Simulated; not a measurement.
# Cl8Sn4, r2SCAN: a self-consistent calculation at fixed positions

Program: an electronic-structure code (development build), plane waves with its own PAW datasets. The cell is a slab in vacuum. It was generated, and needn't be a real material.

## Input

Lengths are in Å, energies in eV and positions fractional. Keys for the starting density, mixing and convergence are left out.

```yaml
crystal:
  lattice:
    - [9.287548, 0.0, 0.0]
    - [0.159661, -7.601306, 0.0]
    - [0.0, 0.0, 12.253017]
  atoms:
    - { symbol: Cl, position: [0.85958, 0.979492, 0.266759] }
    - { symbol: Cl, position: [0.158132, 0.963807, 0.094593] }
    - { symbol: Cl, position: [0.660617, 0.497535, 0.279691] }
    - { symbol: Cl, position: [0.336514, 0.472117, 0.074064] }
    - { symbol: Cl, position: [0.089573, 0.616232, 0.279735] }
    - { symbol: Cl, position: [0.926225, 0.366128, 0.093366] }
    - { symbol: Cl, position: [0.437961, 0.111268, 0.278961] }
    - { symbol: Cl, position: [0.574423, 0.83678, 0.074048] }
    - { symbol: Sn, position: [0.076147, 0.222149, 0.274699] }
    - { symbol: Sn, position: [0.927237, 0.758688, 0.089423] }
    - { symbol: Sn, position: [0.421963, 0.712914, 0.272957] }
    - { symbol: Sn, position: [0.566172, 0.243487, 0.08232] }
kpoints:
  mp_grid: { grid: [2, 3, 1], shift: [0.0, 0.0, 0.0] }
magnetization:
  spin_polarized: false
scf:
  occupations: { method: cold, width: 0.2921 }
  lower_state_search: "off"
hamiltonian:
  pseudopotentials: { kind: paw }
  xc: r2scan
basis:
  ecutwfc: 500
```

## Result

- Free energy: -32833.1086 eV per cell, -2736.0924 eV per atom (its zero depends on the PAW datasets)
- Energy extrapolated to zero smearing: -32833.1086 eV per cell
- Valence electrons: 112
- k-points at the start of the run: 4
- Spin: not polarised

Electrons near each atom are the smooth valence density's integral over a sphere (radii in Å: Cl 1.28, Sn 1.40). The spheres may overlap, only waves up to 11 Å⁻¹ are summed, and the values aren't ionic charges.

| Atom | Electrons |
|---|---|
| Cl 1 | 6.17 |
| Cl 2 | 6.17 |
| Cl 3 | 6.14 |
| Cl 4 | 6.14 |
| Cl 5 | 6.16 |
| Cl 6 | 6.15 |
| Cl 7 | 6.14 |
| Cl 8 | 6.14 |
| Sn 9 | 11.78 |
| Sn 10 | 11.82 |
| Sn 11 | 11.77 |
| Sn 12 | 11.77 |

Long-wave Fourier components of the smooth valence density, as its integral over the cell times exp(-iG·r), in electrons:

| h k l | d, Å | Re | Im |
|---|---|---|---|
| 0 0 1 | 12.253 | 37.8 | -80.3 |
| 1 0 0 | 9.286 | 0.20 | -1.69 |
| 0 1 0 | 7.601 | -0.50 | 1.82 |
| 1 0 1 | 7.401 | -4.68 | 4.05 |
| 1 0 -1 | 7.401 | 3.30 | 7.28 |
| 0 1 1 | 6.459 | 1.83 | 1.01 |
| 0 1 -1 | 6.459 | -0.74 | 0.72 |
| 0 0 2 | 6.127 | -22.3 | -26.7 |
| 1 1 0 | 5.943 | 2.75 | 1.81 |
| 1 -1 0 | 5.822 | 3.40 | -0.36 |
| 1 1 1 | 5.348 | -5.72 | 10.4 |
| 1 1 -1 | 5.348 | 4.42 | 16.6 |
| 1 -1 1 | 5.259 | 5.39 | -14.5 |
| 1 -1 -1 | 5.259 | -4.48 | -8.73 |

This state isn't known to be the ground state.
